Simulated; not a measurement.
# F6FeNb, r2SCAN +U: a self-consistent calculation at fixed positions

Program: an electronic-structure code (development build), plane waves with its own PAW datasets. The cell matches entry 1000243 of the Crystallography Open Database, at 1.029 times its volume per atom.

## Input

Lengths are in Å, energies in eV and positions fractional. Keys for the starting density, mixing and convergence are left out.

```yaml
crystal:
  lattice:
    - [5.471988, 0.0, 0.0]
    - [-2.735994, 4.738887, 0.0]
    - [-2.735994, 1.579629, 4.735575]
  atoms:
    - { symbol: F, position: [0.3454, 0.2543, 0.2598] }
    - { symbol: F, position: [0.7457, 0.8313, 0.2598] }
    - { symbol: F, position: [0.1687, 0.6546, 0.2598] }
    - { symbol: F, position: [0.6546, 0.7457, 0.7402] }
    - { symbol: F, position: [0.2543, 0.1687, 0.7402] }
    - { symbol: F, position: [0.8313, 0.3454, 0.7402] }
    - { symbol: Fe, position: [0.0, 0.0, 0.0], spin: 4.0 }
    - { symbol: Nb, position: [0.5, 0.5, 0.5], spin: -1.0 }
kpoints:
  mp_grid: { grid: [4, 4, 4], shift: [0.0, 0.0, 0.5] }
magnetization:
  spin_polarized: true
scf:
  occupations: { method: fermi_dirac }
hamiltonian:
  pseudopotentials: { kind: paw }
  xc: r2scan
  hubbard:
    projectors: all-electron-ortho-atomic
    sites:
      - { species: Fe, l: d, u_eff: 1.94 }
      - { species: Nb, l: d, u_eff: 2.64 }
      - { species: F, l: p, u_eff: 0.0 }
    v: [{ species: [Fe, F], l: [d, p], v: 1.04, r_cut: 2.505 }]
basis:
  ecutwfc: 500
```

## Result

- Free energy: -13911.8248 eV per cell, -1738.9781 eV per atom (its zero depends on the PAW datasets)
- Energy extrapolated to zero smearing: -13911.8248 eV per cell
- Valence electrons: 71
- k-points at the start of the run: 32 (the crystal's symmetry wasn't imposed)
- Spin: collinear
- Total spin moment of the cell: about 3.0 μB

Electrons near each atom are the smooth valence density's integral over a sphere (radii in Å: F 0.96, Fe 1.40, Nb 1.40). The spheres may overlap, only waves up to 11 Å⁻¹ are summed, and the values aren't ionic charges. The spin moments are the program's own, from other spheres that don't overlap.

| Atom | Electrons | Spin moment, μB |
|---|---|---|
| F 1 | 6.78 | 0.01 |
| F 2 | 6.78 | 0.02 |
| F 3 | 6.78 | 0.02 |
| F 4 | 6.78 | 0.01 |
| F 5 | 6.78 | 0.02 |
| F 6 | 6.78 | 0.02 |
| Fe 7 | 15.17 | 3.50 |
| Nb 8 | 11.72 | -0.49 |

Long-wave Fourier components of the smooth valence density, as its integral over the cell times exp(-iG·r), in electrons:

| h k l | d, Å | Re | Im |
|---|---|---|---|
| 0 0 1 | 4.736 | 1.77 | 0.00 |
| 0 1 0 | 4.495 | 2.89 | 0.00 |
| 1 0 0 | 4.495 | 2.95 | 0.00 |
| 1 -1 -1 | 4.495 | 2.96 | 0.00 |
| 0 1 1 | 3.942 | 29.5 | 0.00 |
| 1 -1 0 | 3.942 | 29.5 | 0.00 |
| 1 0 -1 | 3.942 | 29.5 | 0.00 |
| 0 1 -1 | 2.842 | 9.91 | 0.00 |
| 1 0 1 | 2.842 | 9.81 | 0.00 |
| 1 -1 -2 | 2.842 | 9.82 | 0.00 |
| 1 1 0 | 2.736 | 3.57 | 0.00 |
| 1 -2 -1 | 2.736 | 3.62 | 0.00 |
| 2 -1 -1 | 2.736 | 3.49 | 0.00 |
| 0 1 2 | 2.437 | 5.16 | 0.00 |

This state isn't known to be the ground state.
